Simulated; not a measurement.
# RuO4H4Cl2, PBE: a self-consistent calculation at fixed positions

Program: an electronic-structure code (development build), plane waves with its own PAW datasets. The system is an isolated atom, molecule or cluster in a periodic box.

## Input

Lengths are in Å, energies in eV and positions fractional. Keys for the starting density, mixing and convergence are left out.

```yaml
crystal:
  lattice:
    - [12.741383, 0.0, 0.0]
    - [0.0, 12.741383, 0.0]
    - [0.0, 0.0, 12.741383]
  atoms:
    - { symbol: Ru, position: [0.5, 0.5, 0.5] }
    - { symbol: O, position: [0.660459257, 0.5, 0.5] }
    - { symbol: H, position: [0.692637866, 0.5, 0.569066283] }
    - { symbol: O, position: [0.5, 0.660459257, 0.5] }
    - { symbol: H, position: [0.5, 0.692637866, 0.569066283] }
    - { symbol: O, position: [0.339540743, 0.5, 0.5] }
    - { symbol: H, position: [0.307362134, 0.5, 0.569066283] }
    - { symbol: O, position: [0.5, 0.339540743, 0.5] }
    - { symbol: H, position: [0.5, 0.307362134, 0.569066283] }
    - { symbol: Cl, position: [0.5, 0.5, 0.692461731] }
    - { symbol: Cl, position: [0.5, 0.5, 0.307538269] }
kpoints:
  mp_grid: { grid: [1, 1, 1], shift: [0.0, 0.0, 0.0] }
magnetization:
  spin_polarized: false
scf:
  occupations: { method: gaussian, width: 0.0239 }
  lower_state_search: "off"
hamiltonian:
  pseudopotentials: { kind: paw }
  xc: pbe
basis:
  ecutwfc: 420
```

## Result

- Free energy: -10366.4867 eV per cell, -942.4079 eV per atom (its zero depends on the PAW datasets)
- Energy extrapolated to zero smearing: -10366.4733 eV per cell
- Valence electrons: 58
- k-points at the start of the run: 1
- Spin: not polarised

Electrons near each atom are the smooth valence density's integral over a sphere (radii in Å: Ru 1.40, O 0.95, H 0.66, Cl 1.28). The spheres may overlap, only waves up to 11 Å⁻¹ are summed, and the values aren't ionic charges.

| Atom | Electrons |
|---|---|
| Ru 1 | 14.95 |
| O 2 | 5.70 |
| H 3 | 1.04 |
| O 4 | 5.70 |
| H 5 | 1.04 |
| O 6 | 5.70 |
| H 7 | 1.04 |
| O 8 | 5.70 |
| H 9 | 1.04 |
| Cl 10 | 6.10 |
| Cl 11 | 6.02 |

Long-wave Fourier components of the smooth valence density, as its integral over the cell times exp(-iG·r), in electrons:

| h k l | d, Å | Re | Im |
|---|---|---|---|
| 0 0 1 | 12.741 | -47.3 | 1.28 |
| 0 1 0 | 12.741 | -49.6 | 0.00 |
| 1 0 0 | 12.741 | -49.6 | 0.00 |
| 0 1 1 | 9.009 | 39.5 | -0.92 |
| 0 1 -1 | 9.009 | 39.5 | 0.92 |
| 1 0 1 | 9.009 | 39.5 | -0.92 |
| 1 0 -1 | 9.009 | 39.5 | 0.92 |
| 1 1 0 | 9.009 | 41.6 | 0.00 |
| 1 -1 0 | 9.009 | 41.6 | 0.00 |
| 1 1 1 | 7.356 | -32.1 | 0.57 |
| 1 1 -1 | 7.356 | -32.1 | -0.57 |
| 1 -1 1 | 7.356 | -32.1 | 0.57 |
| 1 -1 -1 | 7.356 | -32.1 | -0.57 |
| 0 0 2 | 6.371 | 29.7 | -2.04 |

This state isn't known to be the ground state.
